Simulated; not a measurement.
# SO4Co, PBE +U: a self-consistent calculation at fixed positions

Program: an electronic-structure code (development build), plane waves with its own PAW datasets. The cell is a known structure type with other elements put in, at an estimated volume. It was generated, and needn't be a real material.

## Input

Lengths are in Å, energies in eV and positions fractional. Keys for the starting density, mixing and convergence are left out.

```yaml
crystal:
  lattice:
    - [0.0, 3.569502, 3.569502]
    - [3.569502, 0.0, 3.569502]
    - [3.569502, 3.569502, 0.0]
  atoms:
    - { symbol: S, position: [0.0, 0.0, 0.0] }
    - { symbol: O, position: [0.88, 0.88, 0.88] }
    - { symbol: O, position: [0.88, 0.88, 0.36] }
    - { symbol: O, position: [0.36, 0.88, 0.88] }
    - { symbol: O, position: [0.88, 0.36, 0.88] }
    - { symbol: Co, position: [0.75, 0.75, 0.75], spin: 3.0 }
kpoints:
  mp_grid: { grid: [5, 5, 5], shift: [0.0, 0.0, 0.0] }
magnetization:
  spin_polarized: true
scf:
  occupations: { method: fermi_dirac }
hamiltonian:
  pseudopotentials: { kind: paw }
  xc: pbe
  hubbard:
    projectors: all-electron-ortho-atomic
    sites: [{ species: Co, l: d, u_eff: 6.84 }]
    double_counting: amf
basis:
  ecutwfc: 420
```

## Result

- Free energy: -8292.9540 eV per cell, -1382.1590 eV per atom (its zero depends on the PAW datasets)
- Energy extrapolated to zero smearing: -8292.9540 eV per cell
- Valence electrons: 47
- k-points at the start of the run: 63 (the crystal's symmetry wasn't imposed)
- Spin: collinear
- Total spin moment of the cell: about 1.0 μB

Electrons near each atom are the smooth valence density's integral over a sphere (radii in Å: S 1.32, O 0.95, Co 1.39). The spheres may overlap, only waves up to 11 Å⁻¹ are summed, and the values aren't ionic charges. The spin moments are the program's own, from other spheres that don't overlap.

| Atom | Electrons | Spin moment, μB |
|---|---|---|
| S 1 | 10.07 | 0.02 |
| O 2 | 6.18 | 0.02 |
| O 3 | 6.18 | 0.02 |
| O 4 | 6.18 | 0.01 |
| O 5 | 6.18 | 0.02 |
| Co 6 | 20.49 | 0.68 |

Eigenvalues of the Hubbard occupation matrices (spin up; spin down):

- Co 6 3d: 0.13 0.96 0.96 0.98 0.98; 0.14 0.14 0.96 0.98 0.98

Long-wave Fourier components of the smooth valence density, as the integral over the cell of the density times exp(-iG·r), in electrons:

| h k l | d, Å | Re | Im |
|---|---|---|---|
| 0 0 1 | 4.122 | 11.5 | 20.7 |
| 0 1 0 | 4.122 | 11.5 | 20.7 |
| 1 0 0 | 4.122 | 11.5 | 20.7 |
| 1 1 1 | 4.122 | 11.5 | -20.7 |
| 0 1 1 | 3.570 | -9.24 | 0.00 |
| 1 0 1 | 3.570 | -9.24 | 0.00 |
| 1 1 0 | 3.570 | -9.24 | 0.00 |
| 0 1 -1 | 2.524 | 12.9 | 0.00 |
| 1 0 -1 | 2.524 | 12.9 | 0.00 |
| 1 1 2 | 2.524 | 12.9 | 0.00 |
| 1 2 1 | 2.524 | 12.9 | 0.00 |
| 1 -1 0 | 2.524 | 12.9 | 0.00 |
| 2 1 1 | 2.524 | 12.9 | 0.00 |
| 0 1 2 | 2.152 | -3.59 | -5.29 |

This state isn't known to be the ground state.
